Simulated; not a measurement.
# OHg, PBE: a self-consistent calculation at fixed positions

Program: an electronic-structure code (development build), plane waves with its own PAW datasets. The system is an isolated atom, molecule or cluster in a periodic box.

## Input

Lengths are in Å, energies in eV and positions fractional. Keys for the starting density, mixing and convergence are left out.

```yaml
crystal:
  lattice:
    - [7.224266, 0.0, 0.0]
    - [0.0, 8.805763, 0.0]
    - [0.0, 0.0, 9.089446]
  atoms:
    - { symbol: O, position: [0.090874, 0.969904, 0.000408] }
    - { symbol: Hg, position: [0.177364, 0.989933, 0.17919] }
kpoints:
  mp_grid: { grid: [1, 1, 1], shift: [0.0, 0.0, 0.0] }
magnetization:
  spin_polarized: false
scf:
  occupations: { method: fermi_dirac }
  lower_state_search: "off"
hamiltonian:
  pseudopotentials: { kind: paw }
  xc: pbe
basis:
  ecutwfc: 420
```

## Result

- Free energy: -14375.5043 eV per cell, -7187.7521 eV per atom (its zero depends on the PAW datasets)
- Energy extrapolated to zero smearing: -14375.4985 eV per cell
- Valence electrons: 26
- k-points at the start of the run: 1
- Spin: not polarised

Electrons near each atom are the smooth valence density's integral over a sphere (radii in Å: O 0.95, Hg 1.40). The spheres may overlap, only waves up to 11 Å⁻¹ are summed, and the values aren't ionic charges.

| Atom | Electrons |
|---|---|
| O 1 | 5.60 |
| Hg 2 | 18.90 |

Long-wave Fourier components of the smooth valence density, as its integral over the cell times exp(-iG·r), in electrons:

| h k l | d, Å | Re | Im |
|---|---|---|---|
| 0 0 1 | 9.089 | 14.2 | -16.7 |
| 0 1 0 | 8.806 | 24.4 | 2.32 |
| 1 0 0 | 7.224 | 13.0 | -19.3 |
| 0 1 1 | 6.324 | 14.3 | -14.2 |
| 0 1 -1 | 6.324 | 12.3 | 17.3 |
| 1 0 1 | 5.655 | -5.70 | -16.6 |
| 1 0 -1 | 5.655 | 21.8 | -2.90 |
| 1 1 0 | 5.585 | 13.7 | -16.8 |
| 1 -1 0 | 5.585 | 10.6 | -19.6 |
| 1 1 1 | 4.759 | -4.07 | -15.4 |
| 1 1 -1 | 4.759 | 21.1 | -0.83 |
| 1 -1 1 | 4.759 | -6.80 | -15.8 |
| 1 -1 -1 | 4.759 | 20.0 | -4.60 |
| 0 0 2 | 4.545 | -4.54 | -12.4 |

This state isn't known to be the ground state.
